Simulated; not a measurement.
# SeTl3, a composed functional: a self-consistent calculation at fixed positions

Program: an electronic-structure code (development build), plane waves with its own PAW datasets. The system is an isolated atom, molecule or cluster in a periodic box.

## Input

Lengths are in Å, energies in eV and positions fractional. Keys for the starting density, mixing and convergence are left out.

```yaml
crystal:
  lattice:
    - [11.386129, 0.0, 0.0]
    - [0.0, 11.720729, 0.0]
    - [0.0, 0.0, 12.627101]
  atoms:
    - { symbol: Se, position: [0.611384508, 0.594420634, 0.54631811], spin: 1.99 }
    - { symbol: Tl, position: [0.365689157, 0.623546782, 0.611913809], spin: 1.99 }
    - { symbol: Tl, position: [0.634310843, 0.376453218, 0.654851243], spin: 1.99 }
    - { symbol: Tl, position: [0.545808368, 0.489635237, 0.345148757], spin: 1.99 }
kpoints:
  mp_grid: { grid: [1, 1, 1], shift: [0.0, 0.0, 0.0] }
magnetization:
  spin_polarized: true
scf:
  occupations: { method: fermi_dirac, width: 0.0221 }
  lower_state_search: "off"
hamiltonian:
  pseudopotentials: { kind: paw }
  xc: { exchange: { slater: 0.85, b88: 0.15 }, correlation: pbesol }
basis:
  ecutwfc: 420
```

## Result

- Free energy: -38764.0116 eV per cell, -9691.0029 eV per atom (its zero depends on the PAW datasets)
- Valence electrons: 55
- Spin: collinear
- Total spin moment of the cell: about -1.0 μB

Electrons near each atom are the smooth valence density's integral over a sphere (radii in Å: Se 1.40, Tl 1.40). The spheres may overlap, only waves up to 11 Å⁻¹ are summed, and the values aren't ionic charges. The spin moments are the program's own, from other spheres that don't overlap.

| Atom | Electrons | Spin moment, μB |
|---|---|---|
| Se 1 | 14.84 | 0.02 |
| Tl 2 | 11.16 | -0.06 |
| Tl 3 | 11.16 | -0.06 |
| Tl 4 | 11.16 | -0.06 |

Long-wave Fourier components of the smooth valence density, as its integral over the cell times exp(-iG·r), in electrons:

| h k l | d, Å | Re | Im |
|---|---|---|---|
| 0 0 1 | 12.627 | -38.6 | 12.5 |
| 0 1 0 | 11.721 | -42.9 | 8.08 |
| 1 0 0 | 11.386 | -40.1 | 13.7 |
| 0 1 1 | 8.590 | 28.4 | -15.9 |
| 0 1 -1 | 8.590 | 31.6 | -3.18 |
| 1 0 1 | 8.456 | 26.2 | -15.2 |
| 1 0 -1 | 8.456 | 29.6 | -4.07 |
| 1 1 0 | 8.167 | 38.9 | -17.2 |
| 1 -1 0 | 8.167 | 25.1 | -5.64 |
| 1 1 1 | 6.858 | -22.7 | 23.6 |
| 1 1 -1 | 6.858 | -27.1 | 6.37 |
| 1 -1 1 | 6.858 | -20.1 | -3.77 |
| 1 -1 -1 | 6.858 | -18.6 | 6.68 |
| 0 0 2 | 6.314 | 6.04 | -18.8 |

This state isn't known to be the ground state.
